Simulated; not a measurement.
# BiRb5, PBE: a self-consistent calculation at fixed positions

Program: an electronic-structure code (development build), plane waves with its own PAW datasets. The cell is a known structure type with other elements put in, at an estimated volume. It was generated, and needn't be a real material.

## Input

Lengths are in Å, energies in eV and positions fractional. Keys for the starting density, mixing and convergence are left out.

```yaml
crystal:
  lattice:
    - [3.740651, 6.478993, 0.0]
    - [-3.740651, 6.478993, 0.0]
    - [0.0, 0.0, 5.805579]
  atoms:
    - { symbol: Bi, position: [0.0, 0.0, 0.0] }
    - { symbol: Rb, position: [0.5, 0.5, 0.5] }
    - { symbol: Rb, position: [0.5, 0.0, 0.5] }
    - { symbol: Rb, position: [0.0, 0.5, 0.5] }
    - { symbol: Rb, position: [0.3333, 0.3334, 0.0] }
    - { symbol: Rb, position: [0.6666, 0.6667, 0.0] }
kpoints:
  mp_grid: { grid: [3, 3, 3], shift: [0.0, 0.0, 0.0] }
magnetization:
  spin_polarized: false
scf:
  occupations: { method: methfessel_paxton, width: 0.0855 }
  lower_state_search: "off"
hamiltonian:
  pseudopotentials: { kind: paw }
  xc: pbe
basis:
  ecutwfc: 420
```

## Result

- Free energy: -28730.5841 eV per cell, -4788.4307 eV per atom (its zero depends on the PAW datasets)
- Energy extrapolated to zero smearing: -28730.5854 eV per cell
- Valence electrons: 60
- k-points at the start of the run: 8
- Spin: not polarised

Electrons near each atom are the smooth valence density's integral over a sphere (radii in Å: Bi 1.40, Rb 1.40). The spheres may overlap, only waves up to 11 Å⁻¹ are summed, and the values aren't ionic charges.

| Atom | Electrons |
|---|---|
| Bi 1 | 12.74 |
| Rb 2 | 7.49 |
| Rb 3 | 7.49 |
| Rb 4 | 7.49 |
| Rb 5 | 7.48 |
| Rb 6 | 7.48 |

Long-wave Fourier components of the smooth valence density, as its integral over the cell times exp(-iG·r), in electrons:

| h k l | d, Å | Re | Im |
|---|---|---|---|
| 0 1 0 | 6.479 | -1.35 | 0.00 |
| 1 0 0 | 6.479 | -1.35 | 0.00 |
| 1 1 0 | 6.479 | -1.34 | 0.00 |
| 0 0 1 | 5.806 | 5.56 | 0.00 |
| 0 1 1 | 4.324 | 10.8 | 0.00 |
| 0 1 -1 | 4.324 | 10.8 | 0.00 |
| 1 0 1 | 4.324 | 10.8 | 0.00 |
| 1 0 -1 | 4.324 | 10.8 | 0.00 |
| 1 1 1 | 4.324 | 10.9 | 0.00 |
| 1 1 -1 | 4.324 | 10.9 | 0.00 |
| 1 -1 0 | 3.741 | 15.1 | 0.01 |
| 1 2 0 | 3.741 | 15.1 | 0.00 |
| 2 1 0 | 3.741 | 15.1 | 0.00 |
| 0 2 0 | 3.240 | 17.3 | 0.00 |

This state isn't known to be the ground state.
